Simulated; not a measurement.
# Al16As15, r2SCAN: a self-consistent calculation at fixed positions

Program: an electronic-structure code (development build), plane waves with its own PAW datasets. The cell is a crystal's, with a point defect. It was generated, and needn't be a real material.

## Input

Lengths are in Å, energies in eV and positions fractional. Keys for the starting density, mixing and convergence are left out.

```yaml
crystal:
  lattice:
    - [-5.61983874, 5.61983874, 5.61983874]
    - [5.61983874, -5.61983874, 5.61983874]
    - [5.61983874, 5.61983874, -5.61983874]
  atoms:
    - { symbol: Al, position: [0.0, 0.0, 0.0], spin: 0.25 }
    - { symbol: Al, position: [0.0, 0.25, 0.75], spin: 0.25 }
    - { symbol: Al, position: [0.0, 0.5, 0.5] }
    - { symbol: Al, position: [0.0, 0.75, 0.25] }
    - { symbol: Al, position: [0.25, 0.0, 0.75], spin: 0.25 }
    - { symbol: Al, position: [0.25, 0.25, 0.5] }
    - { symbol: Al, position: [0.25, 0.5, 0.25] }
    - { symbol: Al, position: [0.25, 0.75, 0.0] }
    - { symbol: Al, position: [0.5, 0.0, 0.5] }
    - { symbol: Al, position: [0.5, 0.25, 0.25] }
    - { symbol: Al, position: [0.5, 0.5, 0.0] }
    - { symbol: Al, position: [0.5, 0.75, 0.75] }
    - { symbol: Al, position: [0.75, 0.0, 0.25] }
    - { symbol: Al, position: [0.75, 0.25, 0.0] }
    - { symbol: Al, position: [0.75, 0.5, 0.75] }
    - { symbol: Al, position: [0.75, 0.75, 0.5], spin: 0.25 }
    - { symbol: As, position: [0.25, 0.25, 0.25] }
    - { symbol: As, position: [0.25, 0.5, 0.0] }
    - { symbol: As, position: [0.25, 0.75, 0.75] }
    - { symbol: As, position: [0.25, 0.0, 0.5] }
    - { symbol: As, position: [0.5, 0.25, 0.0] }
    - { symbol: As, position: [0.5, 0.5, 0.75] }
    - { symbol: As, position: [0.5, 0.75, 0.5] }
    - { symbol: As, position: [0.5, 0.0, 0.25] }
    - { symbol: As, position: [0.75, 0.25, 0.75] }
    - { symbol: As, position: [0.75, 0.5, 0.5] }
    - { symbol: As, position: [0.75, 0.75, 0.25] }
    - { symbol: As, position: [0.75, 0.0, 0.0] }
    - { symbol: As, position: [0.0, 0.25, 0.5] }
    - { symbol: As, position: [0.0, 0.5, 0.25] }
    - { symbol: As, position: [0.0, 0.75, 0.0] }
kpoints:
  mp_grid: { grid: [3, 3, 3], shift: [0.0, 0.0, 0.0] }
magnetization:
  spin_polarized: true
scf:
  occupations: { method: gaussian, width: 0.017 }
hamiltonian:
  pseudopotentials: { kind: paw }
  xc: r2scan
basis:
  ecutwfc: 500
total_charge: 2
```

## Result

- Free energy: -81643.9409 eV per cell, -2633.6755 eV per atom (its zero depends on the PAW datasets)
- Energy extrapolated to zero smearing: -81643.9405 eV per cell
- Valence electrons: 271
- k-points at the start of the run: 4
- Spin: collinear

Electrons near each atom are the smooth valence density's integral over a sphere (radii in Å: Al 1.40, As 1.40). The spheres may overlap, only waves up to 11 Å⁻¹ are summed, and the values aren't ionic charges. The spin moments are the program's own, from other spheres that don't overlap.

| Atom | Electrons | Spin moment, μB |
|---|---|---|
| Al 1 | 1.98 | 0.03 |
| Al 2 | 1.98 | 0.03 |
| Al 3 | 2.20 | 0.00 |
| Al 4 | 2.20 | 0.00 |
| Al 5 | 1.98 | 0.03 |
| Al 6 | 2.20 | 0.00 |
| Al 7 | 2.20 | 0.00 |
| Al 8 | 2.20 | 0.00 |
| Al 9 | 2.20 | 0.00 |
| Al 10 | 2.20 | 0.00 |
| Al 11 | 2.20 | 0.00 |
| Al 12 | 2.20 | 0.00 |
| Al 13 | 2.20 | 0.00 |
| Al 14 | 2.20 | 0.00 |
| Al 15 | 2.20 | 0.00 |
| Al 16 | 1.98 | 0.03 |
| As 17 | 14.35 | 0.01 |
| As 18 | 14.35 | 0.01 |
| As 19 | 14.35 | 0.01 |
| As 20 | 14.35 | 0.01 |
| As 21 | 14.35 | 0.01 |
| As 22 | 14.36 | 0.01 |
| As 23 | 14.35 | 0.01 |
| As 24 | 14.36 | 0.01 |
| As 25 | 14.35 | 0.01 |
| As 26 | 14.35 | 0.01 |
| As 27 | 14.35 | 0.01 |
| As 28 | 14.35 | 0.01 |
| As 29 | 14.35 | 0.01 |
| As 30 | 14.36 | 0.01 |
| As 31 | 14.35 | 0.01 |

Long-wave Fourier components of the smooth valence density, as its integral over the cell times exp(-iG·r), in electrons:

| h k l | d, Å | Re | Im |
|---|---|---|---|
| 0 0 1 | 7.948 | 0.00 | -14.2 |
| 0 1 0 | 7.948 | -14.2 | 0.00 |
| 0 1 -1 | 7.948 | 0.00 | 14.2 |
| 1 0 0 | 7.948 | -14.2 | 0.00 |
| 1 0 -1 | 7.948 | 0.00 | 14.2 |
| 1 -1 0 | 7.948 | -14.2 | 0.00 |
| 1 1 -1 | 5.620 | 0.00 | 13.4 |
| 1 -1 1 | 5.620 | 0.00 | -13.4 |
| 1 -1 -1 | 5.620 | 0.00 | 13.4 |
| 0 2 -1 | 4.589 | -0.08 | 12.7 |
| 1 1 0 | 4.589 | -12.7 | 0.08 |
| 1 1 -2 | 4.589 | 12.7 | -0.08 |
| 2 0 -1 | 4.589 | -0.08 | 12.7 |
| 0 1 1 | 4.589 | -0.08 | -12.7 |

This state isn't known to be the ground state.
